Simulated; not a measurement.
# Ba2O6ScSb, PBEsol: a self-consistent calculation at fixed positions

Program: an electronic-structure code (development build), plane waves with its own PAW datasets. The cell is a known structure type with other elements put in, at an estimated volume. It was generated, and needn't be a real material.

## Input

Lengths are in Å, energies in eV and positions fractional. Keys for the starting density, mixing and convergence are left out.

```yaml
crystal:
  lattice:
    - [0.0, 4.132344, 4.132344]
    - [4.132344, 0.0, 4.132344]
    - [4.132344, 4.132344, 0.0]
  atoms:
    - { symbol: Ba, position: [0.25, 0.25, 0.25] }
    - { symbol: Ba, position: [0.75, 0.75, 0.75] }
    - { symbol: O, position: [0.765, 0.235, 0.235] }
    - { symbol: O, position: [0.235, 0.765, 0.235] }
    - { symbol: O, position: [0.235, 0.765, 0.765] }
    - { symbol: O, position: [0.765, 0.235, 0.765] }
    - { symbol: O, position: [0.235, 0.235, 0.765] }
    - { symbol: O, position: [0.765, 0.765, 0.235] }
    - { symbol: Sc, position: [0.5, 0.5, 0.5] }
    - { symbol: Sb, position: [0.0, 0.0, 0.0] }
kpoints:
  mp_grid: { grid: [4, 4, 4], shift: [0.0, 0.0, 0.0] }
magnetization:
  spin_polarized: false
scf:
  occupations: { method: fermi_dirac }
  lower_state_search: "off"
hamiltonian:
  pseudopotentials: { kind: paw }
  xc: pbesol
basis:
  ecutwfc: 420
```

## Result

- Free energy: -23621.6229 eV per cell, -2362.1623 eV per atom (its zero depends on the PAW datasets)
- Energy extrapolated to zero smearing: -23621.6229 eV per cell
- Valence electrons: 82
- k-points at the start of the run: 8
- Spin: not polarised

Electrons near each atom are the smooth valence density's integral over a sphere (radii in Å: Ba 1.40, O 0.95, Sc 1.40, Sb 1.40). The spheres may overlap, only waves up to 11 Å⁻¹ are summed, and the values aren't ionic charges.

| Atom | Electrons |
|---|---|
| Ba 1 | 7.38 |
| Ba 2 | 7.38 |
| O 3 | 5.72 |
| O 4 | 5.72 |
| O 5 | 5.72 |
| O 6 | 5.72 |
| O 7 | 5.72 |
| O 8 | 5.72 |
| Sc 9 | 9.71 |
| Sb 10 | 14.38 |

Long-wave Fourier components of the smooth valence density, as its integral over the cell times exp(-iG·r), in electrons:

| h k l | d, Å | Re | Im |
|---|---|---|---|
| 0 1 0 | 4.772 | 6.25 | 0.00 |
| 1 0 0 | 4.772 | 6.25 | 0.00 |
| 1 1 1 | 4.772 | 6.25 | 0.00 |
| 0 0 1 | 4.772 | 6.25 | 0.00 |
| 0 1 1 | 4.132 | 18.3 | 0.00 |
| 1 0 1 | 4.132 | 18.3 | 0.00 |
| 1 1 0 | 4.132 | 18.3 | 0.00 |
| 1 1 2 | 2.922 | 12.5 | 0.00 |
| 1 -1 0 | 2.922 | 12.5 | 0.00 |
| 0 1 -1 | 2.922 | 12.5 | 0.00 |
| 1 0 -1 | 2.922 | 12.5 | 0.00 |
| 1 2 1 | 2.922 | 12.5 | 0.00 |
| 2 1 1 | 2.922 | 12.5 | 0.00 |
| 0 1 2 | 2.492 | 1.47 | 0.00 |

This state isn't known to be the ground state.
